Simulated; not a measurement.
# I2Zn2In2, a composed functional: a self-consistent calculation at fixed positions

Program: an electronic-structure code (development build), plane waves with its own PAW datasets. The cell is a known structure type with other elements put in, at an estimated volume. It was generated, and needn't be a real material.

## Input

Lengths are in Å, energies in eV and positions fractional. Keys for the starting density, mixing and convergence are left out.

```yaml
crystal:
  lattice:
    - [4.667241, 0.0, 0.0]
    - [-2.33362, 4.041954, 0.0]
    - [0.0, 0.0, 10.79428]
  atoms:
    - { symbol: I, position: [0.0, 0.0, 0.0] }
    - { symbol: I, position: [0.0, 0.0, 0.5] }
    - { symbol: Zn, position: [0.3333, 0.6667, 0.75] }
    - { symbol: Zn, position: [0.6666, 0.3333, 0.25] }
    - { symbol: In, position: [0.3333, 0.6667, 0.25] }
    - { symbol: In, position: [0.6666, 0.3333, 0.75] }
kpoints:
  mp_grid: { grid: [5, 5, 2], shift: [0.0, 0.0, 0.5] }
magnetization:
  spin_polarized: false
scf:
  occupations: { method: fermi_dirac }
  lower_state_search: "off"
hamiltonian:
  pseudopotentials: { kind: paw }
  xc: { exchange: rpw86, correlation: pbe }
basis:
  ecutwfc: 420
```

## Result

- Free energy: -33121.0778 eV per cell, -5520.1796 eV per atom (its zero depends on the PAW datasets)
- Energy extrapolated to zero smearing: -33121.0563 eV per cell
- Valence electrons: 84
- k-points at the start of the run: 9
- Spin: not polarised

Electrons near each atom are the smooth valence density's integral over a sphere (radii in Å: I 1.40, Zn 1.40, In 1.40). The spheres may overlap, only waves up to 11 Å⁻¹ are summed, and the values aren't ionic charges.

| Atom | Electrons |
|---|---|
| I 1 | 15.02 |
| I 2 | 15.02 |
| Zn 3 | 11.08 |
| Zn 4 | 11.08 |
| In 5 | 11.38 |
| In 6 | 11.38 |

Long-wave Fourier components of the smooth valence density, as its integral over the cell times exp(-iG·r), in electrons:

| h k l | d, Å | Re | Im |
|---|---|---|---|
| 0 0 2 | 5.397 | -13.7 | 0.00 |
| 0 1 0 | 4.042 | 6.10 | 0.00 |
| 1 0 0 | 4.042 | 6.09 | -0.01 |
| 1 -1 0 | 4.042 | 6.09 | -0.01 |
| 0 1 1 | 3.785 | -0.84 | 0.00 |
| 0 1 -1 | 3.785 | 0.84 | 0.00 |
| 1 0 1 | 3.785 | 0.84 | 0.00 |
| 1 0 -1 | 3.785 | -0.84 | 0.00 |
| 1 -1 1 | 3.785 | -0.84 | 0.00 |
| 1 -1 -1 | 3.785 | 0.84 | 0.00 |
| 0 1 2 | 3.235 | 38.2 | 0.00 |
| 0 1 -2 | 3.235 | 38.2 | 0.00 |
| 1 0 2 | 3.235 | 38.3 | 0.01 |
| 1 0 -2 | 3.235 | 38.3 | 0.01 |

This state isn't known to be the ground state.
